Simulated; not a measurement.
# NbO8P2Na, a composed functional: a self-consistent calculation at fixed positions

Program: an electronic-structure code (development build), plane waves with its own PAW datasets. The cell is a known structure type with other elements put in, at an estimated volume. It was generated, and needn't be a real material.

## Input

Lengths are in Å, energies in eV and positions fractional. Keys for the starting density, mixing and convergence are left out.

```yaml
crystal:
  lattice:
    - [4.109136, 2.474756, 0.0]
    - [4.109136, -2.474756, 0.0]
    - [0.468453, 0.0, -8.35278]
  atoms:
    - { symbol: Nb, position: [0.0, 0.0, 0.5] }
    - { symbol: O, position: [0.7888, 0.7888, 0.5811] }
    - { symbol: O, position: [0.2112, 0.2112, 0.4189] }
    - { symbol: O, position: [0.6787, 0.6787, 0.851] }
    - { symbol: O, position: [0.3213, 0.3213, 0.149] }
    - { symbol: O, position: [0.3119, 0.7859, 0.6478] }
    - { symbol: O, position: [0.2141, 0.6881, 0.3522] }
    - { symbol: O, position: [0.6881, 0.2141, 0.3522] }
    - { symbol: O, position: [0.7859, 0.3119, 0.6478] }
    - { symbol: P, position: [0.6436, 0.6436, 0.6925] }
    - { symbol: P, position: [0.3564, 0.3564, 0.3075] }
    - { symbol: Na, position: [0.0, 0.0, 0.0] }
kpoints:
  mp_grid: { grid: [4, 4, 2], shift: [0.0, 0.0, 0.5] }
magnetization:
  spin_polarized: false
scf:
  occupations: { method: fermi_dirac }
  lower_state_search: "off"
hamiltonian:
  pseudopotentials: { kind: paw }
  xc: { exchange: b88, correlation: lda }
basis:
  ecutwfc: 420
```

## Result

- Free energy: -12277.0633 eV per cell, -1023.0886 eV per atom (its zero depends on the PAW datasets)
- Energy extrapolated to zero smearing: -12277.0633 eV per cell
- Valence electrons: 80
- k-points at the start of the run: 10
- Spin: not polarised

Electrons near each atom are the smooth valence density's integral over a sphere (radii in Å: Nb 1.40, O 0.95, P 1.39, Na 1.40). The spheres may overlap, only waves up to 11 Å⁻¹ are summed, and the values aren't ionic charges.

| Atom | Electrons |
|---|---|
| Nb 1 | 13.30 |
| O 2 | 6.17 |
| O 3 | 6.17 |
| O 4 | 6.08 |
| O 5 | 6.08 |
| O 6 | 6.16 |
| O 7 | 6.16 |
| O 8 | 6.16 |
| O 9 | 6.16 |
| P 10 | 11.92 |
| P 11 | 11.92 |
| Na 12 | 8.03 |

Long-wave Fourier components of the smooth valence density, as its integral over the cell times exp(-iG·r), in electrons:

| h k l | d, Å | Re | Im |
|---|---|---|---|
| 0 0 1 | 8.353 | -23.3 | 0.00 |
| 0 1 0 | 4.238 | 9.14 | 0.00 |
| 1 0 0 | 4.238 | 9.14 | 0.00 |
| 0 0 2 | 4.176 | 8.61 | 0.00 |
| 1 1 0 | 4.103 | 15.9 | 0.00 |
| 0 1 1 | 3.824 | -20.1 | 0.00 |
| 1 0 1 | 3.824 | -20.1 | 0.00 |
| 1 1 1 | 3.767 | 11.1 | 0.00 |
| 0 1 -1 | 3.736 | 12.2 | 0.00 |
| 1 0 -1 | 3.736 | 12.2 | 0.00 |
| 1 1 -1 | 3.603 | -23.5 | 0.00 |
| 0 1 2 | 3.019 | 19.1 | 0.00 |
| 1 0 2 | 3.019 | 19.1 | 0.00 |
| 1 1 2 | 3.012 | 5.52 | 0.00 |

This state isn't known to be the ground state.
